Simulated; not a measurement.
# URu3, PBE: a self-consistent calculation at fixed positions

Program: an electronic-structure code (development build), plane waves with its own PAW datasets. The cell matches entry 1527902 of the Crystallography Open Database, at 1.000 times its volume per atom.

## Input

Lengths are in Å, energies in eV and positions fractional. Keys for the starting density, mixing and convergence are left out.

```yaml
crystal:
  lattice:
    - [3.97744857, 0.0, 0.0]
    - [0.0, 3.97744857, 0.0]
    - [0.0, 0.0, 3.97744857]
  atoms:
    - { symbol: U, position: [0.0, 0.0, 0.0] }
    - { symbol: Ru, position: [0.0, 0.5, 0.5] }
    - { symbol: Ru, position: [0.5, 0.0, 0.5] }
    - { symbol: Ru, position: [0.5, 0.5, 0.0] }
kpoints:
  mp_grid: { grid: [5, 5, 5], shift: [0.0, 0.0, 0.0] }
magnetization:
  spin_polarized: true
scf:
  occupations: { method: tetrahedron }
hamiltonian:
  pseudopotentials: { kind: paw }
  xc: pbe
basis:
  ecutwfc: 420
```

## Result

- Free energy: -31727.8122 eV per cell, -7931.9531 eV per atom (its zero depends on the PAW datasets)
- Valence electrons: 62
- k-points at the start of the run: 10
- Spin: collinear, with every site's spin moment under 0.01 μB

Electrons near each atom are the smooth valence density's integral over a sphere (radii in Å: U 1.40, Ru 1.40). The spheres may overlap, only waves up to 11 Å⁻¹ are summed, and the values aren't ionic charges.

| Atom | Electrons |
|---|---|
| U 1 | 11.32 |
| Ru 2 | 15.39 |
| Ru 3 | 15.39 |
| Ru 4 | 15.39 |

Long-wave Fourier components of the smooth valence density, as the integral over the cell of the density times exp(-iG·r), in electrons:

| h k l | d, Å | Re | Im |
|---|---|---|---|
| 0 0 1 | 3.977 | -3.86 | 0.00 |
| 0 1 0 | 3.977 | -3.86 | 0.00 |
| 1 0 0 | 3.977 | -3.86 | 0.00 |
| 0 1 1 | 2.812 | -4.26 | 0.00 |
| 0 1 -1 | 2.812 | -4.26 | 0.00 |
| 1 0 1 | 2.812 | -4.26 | 0.00 |
| 1 0 -1 | 2.812 | -4.26 | 0.00 |
| 1 1 0 | 2.812 | -4.26 | 0.00 |
| 1 -1 0 | 2.812 | -4.26 | 0.00 |
| 1 1 1 | 2.296 | 24.3 | 0.00 |
| 1 1 -1 | 2.296 | 24.3 | 0.00 |
| 1 -1 1 | 2.296 | 24.3 | 0.00 |
| 1 -1 -1 | 2.296 | 24.3 | 0.00 |
| 0 0 2 | 1.989 | 18.9 | 0.00 |

This state isn't known to be the ground state. An open f shell has many self-consistent states, and a run often ends in a higher one.
